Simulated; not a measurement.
# Bi4I2O8Lu2, PBE: a self-consistent calculation at fixed positions

Program: an electronic-structure code (development build), plane waves with its own PAW datasets. The cell is disordered. It was generated, and needn't be a real material.

## Input

Lengths are in Å, energies in eV and positions fractional. Keys for the starting density, mixing and convergence are left out.

```yaml
crystal:
  lattice:
    - [7.278874, 1.509782, 1.258909]
    - [0.85497, 6.147067, -0.247644]
    - [0.523631, -0.132044, 7.401162]
  atoms:
    - { symbol: Bi, position: [0.228695, 0.455494, 0.10613] }
    - { symbol: Bi, position: [0.412285, 0.012042, 0.827991] }
    - { symbol: Bi, position: [0.864, 0.123022, 0.116897] }
    - { symbol: Bi, position: [0.096945, 0.900669, 0.682999] }
    - { symbol: I, position: [0.762539, 0.937749, 0.513644] }
    - { symbol: I, position: [0.862087, 0.405463, 0.796236] }
    - { symbol: O, position: [0.343428, 0.643045, 0.833925] }
    - { symbol: O, position: [0.817092, 0.526528, 0.494314] }
    - { symbol: O, position: [0.526226, 0.595841, 0.993101] }
    - { symbol: O, position: [0.10228, 0.386373, 0.479426] }
    - { symbol: O, position: [0.951727, 0.194129, 0.419693] }
    - { symbol: O, position: [0.892481, 0.754456, 0.93441] }
    - { symbol: O, position: [0.558486, 0.32726, 0.806612] }
    - { symbol: O, position: [0.071293, 0.845784, 0.28622] }
    - { symbol: Lu, position: [0.482864, 0.442883, 0.465552] }
    - { symbol: Lu, position: [0.394004, 0.966369, 0.277158] }
kpoints:
  mp_grid: { grid: [3, 3, 3], shift: [0.0, 0.5, 0.5] }
magnetization:
  spin_polarized: false
scf:
  occupations: { method: fermi_dirac }
  lower_state_search: "off"
hamiltonian:
  pseudopotentials: { kind: paw }
  xc: pbe
basis:
  ecutwfc: 420
```

## Result

- Free energy: -98593.6613 eV per cell, -6162.1038 eV per atom (its zero depends on the PAW datasets)
- Energy extrapolated to zero smearing: -98593.4635 eV per cell
- Valence electrons: 192
- k-points at the start of the run: 14
- Spin: not polarised

Electrons near each atom are the smooth valence density's integral over a sphere (radii in Å: Bi 1.40, I 1.40, O 0.95, Lu 1.40). The spheres may overlap, only waves up to 11 Å⁻¹ are summed, and the values aren't ionic charges.

| Atom | Electrons |
|---|---|
| Bi 1 | 12.57 |
| Bi 2 | 12.75 |
| Bi 3 | 12.66 |
| Bi 4 | 12.73 |
| I 5 | 15.01 |
| I 6 | 14.87 |
| O 7 | 5.44 |
| O 8 | 5.37 |
| O 9 | 5.37 |
| O 10 | 5.35 |
| O 11 | 5.37 |
| O 12 | 5.41 |
| O 13 | 5.41 |
| O 14 | 5.46 |
| Lu 15 | 22.59 |
| Lu 16 | 22.60 |

Long-wave Fourier components of the smooth valence density, as its integral over the cell times exp(-iG·r), in electrons:

| h k l | d, Å | Re | Im |
|---|---|---|---|
| 0 0 1 | 7.156 | -18.0 | -1.33 |
| 1 0 0 | 6.885 | -11.9 | -4.40 |
| 0 1 0 | 5.823 | 6.31 | -6.49 |
| 1 0 1 | 5.770 | -9.27 | 0.67 |
| 1 1 0 | 5.474 | 17.8 | -2.72 |
| 0 1 -1 | 4.843 | 2.26 | 16.7 |
| 1 1 1 | 4.531 | -3.20 | -0.95 |
| 1 0 -1 | 4.418 | 21.0 | -17.5 |
| 0 1 1 | 4.248 | -2.93 | -11.6 |
| 1 1 -1 | 4.185 | -10.5 | -12.6 |
| 1 -1 0 | 3.840 | -3.13 | -3.34 |
| 1 -1 1 | 3.770 | -0.93 | 4.29 |
| 1 0 2 | 3.580 | -1.09 | 1.60 |
| 0 0 2 | 3.578 | 2.75 | 20.2 |

This state isn't known to be the ground state.
